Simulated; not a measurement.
# K2F5RhNa, r2SCAN: a self-consistent calculation at fixed positions

Program: an electronic-structure code (development build), plane waves with its own PAW datasets. The cell is a crystal's, with a point defect. It was generated, and needn't be a real material.

## Input

Lengths are in Å, energies in eV and positions fractional. Keys for the starting density, mixing and convergence are left out.

```yaml
crystal:
  lattice:
    - [-0.005353, 4.356659, 4.218839]
    - [4.254812, -0.002369, 4.215855]
    - [4.262251, 4.361114, -0.009807]
  atoms:
    - { symbol: K, position: [0.186, 0.315725, 0.275097] }
    - { symbol: K, position: [0.731371, 0.744305, 0.745325] }
    - { symbol: F, position: [0.271219, 0.747973, 0.221479] }
    - { symbol: F, position: [0.195256, 0.769419, 0.800516] }
    - { symbol: F, position: [0.741026, 0.271271, 0.751522] }
    - { symbol: F, position: [0.224777, 0.257887, 0.731348] }
    - { symbol: F, position: [0.778857, 0.732473, 0.260932] }
    - { symbol: Rh, position: [0.995047, 0.023952, 0.98904], spin: 1.0 }
    - { symbol: Na, position: [0.526726, 0.474923, 0.485611] }
kpoints:
  mp_grid: { grid: [4, 4, 4], shift: [0.5, 0.0, 0.0] }
magnetization:
  spin_polarized: true
scf:
  occupations: { method: cold, width: 0.2151 }
hamiltonian:
  pseudopotentials: { kind: paw }
  xc: r2scan
basis:
  ecutwfc: 500
```

## Result

- Free energy: -15043.7852 eV per cell, -1671.5317 eV per atom (its zero depends on the PAW datasets)
- Energy extrapolated to zero smearing: -15043.7852 eV per cell
- Valence electrons: 79
- k-points at the start of the run: 32
- Spin: collinear
- Total spin moment of the cell: about 1.0 μB

Electrons near each atom are the smooth valence density's integral over a sphere (radii in Å: K 1.40, F 0.96, Rh 1.40, Na 1.40). The spheres may overlap, only waves up to 11 Å⁻¹ are summed, and the values aren't ionic charges. The spin moments are the program's own, from other spheres that don't overlap.

| Atom | Electrons | Spin moment, μB |
|---|---|---|
| K 1 | 7.83 | 0.00 |
| K 2 | 7.80 | 0.00 |
| F 3 | 6.69 | 0.00 |
| F 4 | 6.77 | 0.12 |
| F 5 | 6.71 | 0.00 |
| F 6 | 6.74 | 0.00 |
| F 7 | 6.72 | -0.01 |
| Rh 8 | 16.23 | 0.47 |
| Na 9 | 8.48 | 0.00 |

Long-wave Fourier components of the smooth valence density, as its integral over the cell times exp(-iG·r), in electrons:

| h k l | d, Å | Re | Im |
|---|---|---|---|
| 0 0 1 | 4.951 | 6.96 | 6.60 |
| 1 0 0 | 4.944 | 11.4 | -3.94 |
| 0 1 0 | 4.939 | 1.87 | 3.89 |
| 1 1 1 | 4.935 | 12.5 | 5.37 |
| 1 0 1 | 4.360 | 13.8 | -2.06 |
| 0 1 1 | 4.261 | 27.9 | 7.37 |
| 1 1 0 | 4.222 | 13.8 | -2.64 |
| 1 1 2 | 3.048 | 21.7 | 2.82 |
| 1 -1 0 | 3.047 | 20.3 | 0.85 |
| 0 1 -1 | 3.035 | 10.7 | -0.52 |
| 2 1 1 | 3.031 | 11.0 | 3.52 |
| 1 0 -1 | 3.004 | 21.7 | -3.23 |
| 1 2 1 | 2.995 | 20.5 | -2.79 |
| 1 0 2 | 2.618 | 0.40 | 6.12 |

This state isn't known to be the ground state.
